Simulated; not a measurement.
# Tm2S2, PBE +U: a self-consistent calculation at fixed positions

Program: an electronic-structure code (development build), plane waves with its own PAW datasets. The cell is a known structure type with other elements put in, at an estimated volume. It was generated, and needn't be a real material.

## Input

Lengths are in Å, energies in eV and positions fractional. Keys for the starting density, mixing and convergence are left out.

```yaml
crystal:
  lattice:
    - [5.62336293, 2.81168147, 2.81168147]
    - [2.81168147, 5.62336293, 2.81168147]
    - [2.81168147, 2.81168147, 5.62336293]
  atoms:
    - { symbol: Tm, position: [0.0, 0.0, 0.0], spin: 1.0 }
    - { symbol: Tm, position: [0.5, 0.5, 0.5], spin: -1.0 }
    - { symbol: S, position: [0.25, 0.25, 0.25] }
    - { symbol: S, position: [0.75, 0.75, 0.75] }
kpoints:
  mp_grid: { grid: [5, 5, 5], shift: [0.0, 0.0, 0.0] }
magnetization:
  spin_polarized: true
scf:
  occupations: { method: fermi_dirac, width: 0.0203 }
hamiltonian:
  pseudopotentials: { kind: paw }
  xc: pbe
  hubbard:
    projectors: all-electron-ortho-atomic
    sites: [{ species: Tm, l: f, u_eff: 5.96 }]
basis:
  ecutwfc: 420
```

## Result

- Free energy: -27634.7117 eV per cell, -6908.6779 eV per atom (its zero depends on the PAW datasets)
- Energy extrapolated to zero smearing: -27634.7117 eV per cell
- Valence electrons: 58
- k-points at the start of the run: 63 (the crystal's symmetry wasn't imposed)
- Spin: collinear
- Total spin moment of the cell: about 0.0 μB

Electrons near each atom are the smooth valence density's integral over a sphere (radii in Å: Tm 1.40, S 1.32). The spheres may overlap, only waves up to 11 Å⁻¹ are summed, and the values aren't ionic charges. The spin moments are the program's own, from other spheres that don't overlap.

| Atom | Electrons | Spin moment, μB |
|---|---|---|
| Tm 1 | 20.93 | 1.01 |
| Tm 2 | 20.93 | -1.01 |
| S 3 | 5.46 | 0.00 |
| S 4 | 5.46 | 0.00 |

Long-wave Fourier components of the smooth valence density, as its integral over the cell times exp(-iG·r), in electrons:

| h k l | d, Å | Re | Im |
|---|---|---|---|
| 2 2 2 | 3.247 | 27.1 | 0.00 |
| 1 1 0 | 3.247 | 27.1 | 0.00 |
| 1 0 1 | 3.247 | 27.1 | 0.00 |
| 0 1 1 | 3.247 | 27.1 | 0.00 |
| 2 1 1 | 2.812 | 35.5 | 0.00 |
| 1 2 1 | 2.812 | 35.5 | 0.00 |
| 1 1 2 | 2.812 | 35.5 | 0.00 |
| 3 3 2 | 1.988 | 24.9 | 0.00 |
| 3 2 3 | 1.988 | 24.9 | 0.00 |
| 2 3 3 | 1.988 | 24.9 | 0.00 |
| 1 0 -1 | 1.988 | 24.9 | 0.00 |
| 0 1 -1 | 1.988 | 24.9 | 0.00 |
| 1 -1 0 | 1.988 | 24.9 | 0.00 |
| 0 1 2 | 1.901 | 0.03 | 0.00 |

This state isn't known to be the ground state. An open f shell has many self-consistent states, and a run often ends in a higher one.
